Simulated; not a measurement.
# P4Ce4Mg2, r2SCAN +U: a self-consistent calculation at fixed positions

Program: an electronic-structure code (development build), plane waves with its own PAW datasets. The cell is a known structure type with other elements put in, at an estimated volume. It was generated, and needn't be a real material.

## Input

Lengths are in Å, energies in eV and positions fractional. Keys for the starting density, mixing and convergence are left out.

```yaml
crystal:
  lattice:
    - [7.45218396, 0.0, 0.0]
    - [0.0, 7.45218396, 0.0]
    - [0.0, 0.0, 4.3922809]
  atoms:
    - { symbol: P, position: [0.38016, 0.88016, 0.0], spin: 0.0 }
    - { symbol: P, position: [0.11984, 0.38016, 0.0], spin: 0.0 }
    - { symbol: P, position: [0.61984, 0.11984, 0.0], spin: 0.0 }
    - { symbol: P, position: [0.88016, 0.61984, 0.0], spin: 0.0 }
    - { symbol: Ce, position: [0.17852, 0.67852, 0.5], spin: 1.0 }
    - { symbol: Ce, position: [0.32148, 0.17852, 0.5], spin: -1.0 }
    - { symbol: Ce, position: [0.82148, 0.32148, 0.5], spin: 1.0 }
    - { symbol: Ce, position: [0.67852, 0.82148, 0.5], spin: -1.0 }
    - { symbol: Mg, position: [0.0, 0.0, 0.0], spin: 0.0 }
    - { symbol: Mg, position: [0.5, 0.5, 0.0], spin: 0.0 }
kpoints:
  mp_grid: { grid: [3, 3, 4], shift: [0.5, 0.5, 0.5] }
magnetization:
  spin_polarized: true
scf:
  occupations: { method: cold, width: 0.0214 }
hamiltonian:
  pseudopotentials: { kind: paw }
  xc: r2scan
  hubbard:
    projectors: all-electron-ortho-atomic
    sites: [{ species: Ce, l: f, u: 4.75, j: 0.49 }]
basis:
  ecutwfc: 500
```

## Result

- Free energy: -33257.2354 eV per cell, -3325.7235 eV per atom (its zero depends on the PAW datasets)
- Energy extrapolated to zero smearing: -33257.2356 eV per cell
- Valence electrons: 88
- k-points at the start of the run: 18 (the crystal's symmetry wasn't imposed)
- Spin: collinear
- Total spin moment of the cell: about 0.0 μB

Electrons near each atom are the smooth valence density's integral over a sphere (radii in Å: P 1.39, Ce 1.40, Mg 1.40). The spheres may overlap, only waves up to 11 Å⁻¹ are summed, and the values aren't ionic charges. The spin moments are the program's own, from other spheres that don't overlap.

| Atom | Electrons | Spin moment, μB |
|---|---|---|
| P 1 | 4.49 | -0.01 |
| P 2 | 4.49 | 0.01 |
| P 3 | 4.49 | -0.01 |
| P 4 | 4.49 | 0.01 |
| Ce 5 | 9.29 | 1.01 |
| Ce 6 | 9.28 | -1.01 |
| Ce 7 | 9.29 | 1.01 |
| Ce 8 | 9.28 | -1.01 |
| Mg 9 | 8.81 | 0.00 |
| Mg 10 | 8.81 | 0.00 |

Long-wave Fourier components of the smooth valence density, as its integral over the cell times exp(-iG·r), in electrons:

| h k l | d, Å | Re | Im |
|---|---|---|---|
| 1 1 0 | 5.269 | 3.12 | 0.00 |
| 1 -1 0 | 5.269 | 3.12 | 0.00 |
| 0 0 1 | 4.392 | -0.30 | 0.00 |
| 0 2 0 | 3.726 | 0.64 | 0.00 |
| 2 0 0 | 3.726 | 0.64 | 0.00 |
| 1 1 1 | 3.374 | 14.1 | 0.01 |
| 1 1 -1 | 3.374 | 14.1 | -0.01 |
| 1 -1 1 | 3.374 | 14.1 | 0.01 |
| 1 -1 -1 | 3.374 | 14.1 | -0.01 |
| 1 2 0 | 3.333 | -9.00 | 0.00 |
| 1 -2 0 | 3.333 | 9.00 | 0.00 |
| 2 1 0 | 3.333 | 9.00 | 0.00 |
| 2 -1 0 | 3.333 | -9.00 | 0.00 |
| 0 2 1 | 2.841 | 24.1 | -0.01 |

This state isn't known to be the ground state. An open f shell has many self-consistent states, and a run often ends in a higher one.
